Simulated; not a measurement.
# YGa4Ti2, PBE: a self-consistent calculation at fixed positions

Program: an electronic-structure code (development build), plane waves with its own PAW datasets. The cell matches entry 1522456 of the Crystallography Open Database, at 0.995 times its volume per atom.

## Input

Lengths are in Å, energies in eV and positions fractional. Keys for the starting density, mixing and convergence are left out.

```yaml
crystal:
  lattice:
    - [-3.350332, 3.350332, 2.737369]
    - [3.350332, -3.350332, 2.737369]
    - [3.350332, 3.350332, -2.737369]
  atoms:
    - { symbol: "Y", position: [0.0, 0.0, 0.0] }
    - { symbol: Ga, position: [0.303, 0.303, 0.606] }
    - { symbol: Ga, position: [0.303, 0.697, 0.0] }
    - { symbol: Ga, position: [0.697, 0.697, 0.394] }
    - { symbol: Ga, position: [0.697, 0.303, 0.0] }
    - { symbol: Ti, position: [0.75, 0.25, 0.5] }
    - { symbol: Ti, position: [0.25, 0.75, 0.5] }
kpoints:
  mp_grid: { grid: [4, 4, 4], shift: [0.0, 0.0, 0.0] }
magnetization:
  spin_polarized: false
scf:
  occupations: { method: fermi_dirac, width: 0.0694 }
  lower_state_search: "off"
hamiltonian:
  pseudopotentials: { kind: paw }
  xc: pbe
basis:
  ecutwfc: 420
```

## Result

- Free energy: -23983.9265 eV per cell, -3426.2752 eV per atom (its zero depends on the PAW datasets)
- Energy extrapolated to zero smearing: -23983.8822 eV per cell
- Valence electrons: 87
- k-points at the start of the run: 13
- Spin: not polarised

Electrons near each atom are the smooth valence density's integral over a sphere (radii in Å: Y 1.40, Ga 1.40, Ti 1.40). The spheres may overlap, only waves up to 11 Å⁻¹ are summed, and the values aren't ionic charges.

| Atom | Electrons |
|---|---|
| Y 1 | 8.88 |
| Ga 2 | 12.24 |
| Ga 3 | 12.24 |
| Ga 4 | 12.24 |
| Ga 5 | 12.24 |
| Ti 6 | 10.91 |
| Ti 7 | 10.91 |

Long-wave Fourier components of the smooth valence density, as its integral over the cell times exp(-iG·r), in electrons:

| h k l | d, Å | Re | Im |
|---|---|---|---|
| 0 0 1 | 4.738 | -6.73 | 0.00 |
| 1 -1 0 | 4.738 | -6.73 | 0.00 |
| 0 1 0 | 4.240 | -6.58 | 0.00 |
| 0 1 -1 | 4.240 | -6.58 | 0.00 |
| 1 0 0 | 4.240 | -6.58 | 0.00 |
| 1 0 -1 | 4.240 | -6.58 | 0.00 |
| 1 -1 1 | 3.350 | -8.56 | 0.00 |
| 1 -1 -1 | 3.350 | -8.56 | 0.00 |
| 1 1 -1 | 2.737 | 26.1 | 0.00 |
| 0 1 -2 | 2.629 | 13.0 | 0.00 |
| 1 0 1 | 2.629 | 13.0 | 0.00 |
| 1 0 -2 | 2.629 | 13.0 | 0.00 |
| 1 -2 1 | 2.629 | 13.0 | 0.00 |
| 2 -1 0 | 2.629 | 13.0 | 0.00 |

This state isn't known to be the ground state.
